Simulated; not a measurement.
# O3Cu2Sr, r2SCAN +U: a self-consistent calculation at fixed positions

Program: an electronic-structure code (development build), plane waves with its own PAW datasets. The cell matches entry 4124613 of the Crystallography Open Database, at 1.008 times its volume per atom.

## Input

Lengths are in Å, energies in eV and positions fractional. Keys for the starting density, mixing and convergence are left out.

```yaml
crystal:
  lattice:
    - [1.97052103, 5.79577688, 0.0]
    - [1.97052103, -5.79577688, 0.0]
    - [0.0, 0.0, -3.50125493]
  atoms:
    - { symbol: O, position: [0.5, 0.5, 0.0] }
    - { symbol: Cu, position: [0.3342, 0.6658, 0.0], spin: 1.0 }
    - { symbol: Cu, position: [0.6658, 0.3342, 0.0], spin: -1.0 }
    - { symbol: O, position: [0.1699, 0.8301, 0.0] }
    - { symbol: O, position: [0.8301, 0.1699, 0.0] }
    - { symbol: Sr, position: [0.0, 0.0, 0.5] }
kpoints:
  mp_grid: { grid: [5, 5, 5], shift: [0.5, 0.5, 0.0] }
magnetization:
  spin_polarized: true
scf:
  occupations: { method: methfessel_paxton, width: 0.0153 }
hamiltonian:
  pseudopotentials: { kind: paw }
  xc: r2scan
  hubbard:
    projectors: all-electron-ortho-atomic
    sites: [{ species: Cu, l: d, u_eff: 2.8 }]
basis:
  ecutwfc: 500
```

## Result

- Free energy: -18523.4628 eV per cell, -3087.2438 eV per atom (its zero depends on the PAW datasets)
- Energy extrapolated to zero smearing: -18523.4628 eV per cell
- Valence electrons: 66
- k-points at the start of the run: 27
- Spin: collinear
- Total spin moment of the cell: about 0.0 μB

Electrons near each atom are the smooth valence density's integral over a sphere (radii in Å: O 0.95, Cu 1.40, Sr 1.40). The spheres may overlap, only waves up to 11 Å⁻¹ are summed, and the values aren't ionic charges. The spin moments are the program's own, from other spheres that don't overlap.

| Atom | Electrons | Spin moment, μB |
|---|---|---|
| O 1 | 5.73 | 0.00 |
| Cu 2 | 19.08 | 0.66 |
| Cu 3 | 19.08 | -0.66 |
| O 4 | 5.72 | -0.04 |
| O 5 | 5.72 | 0.04 |
| Sr 6 | 8.12 | 0.00 |

Long-wave Fourier components of the smooth valence density, as its integral over the cell times exp(-iG·r), in electrons:

| h k l | d, Å | Re | Im |
|---|---|---|---|
| 1 -1 0 | 5.796 | -9.67 | 0.00 |
| 0 1 0 | 3.731 | -10.1 | 0.00 |
| 1 0 0 | 3.731 | -10.1 | 0.00 |
| 0 0 1 | 3.501 | 40.0 | 0.00 |
| 1 -1 1 | 2.997 | -19.0 | 0.00 |
| 1 -1 -1 | 2.997 | -19.0 | 0.00 |
| 2 -2 0 | 2.898 | -9.55 | 0.00 |
| 1 -2 0 | 2.759 | 19.1 | 0.00 |
| 2 -1 0 | 2.759 | 19.1 | 0.00 |
| 0 1 1 | 2.553 | -17.4 | 0.00 |
| 0 1 -1 | 2.553 | -17.4 | 0.00 |
| 1 0 1 | 2.553 | -17.4 | 0.00 |
| 1 0 -1 | 2.553 | -17.4 | 0.00 |
| 2 -2 1 | 2.232 | -15.3 | 0.00 |

This state isn't known to be the ground state.
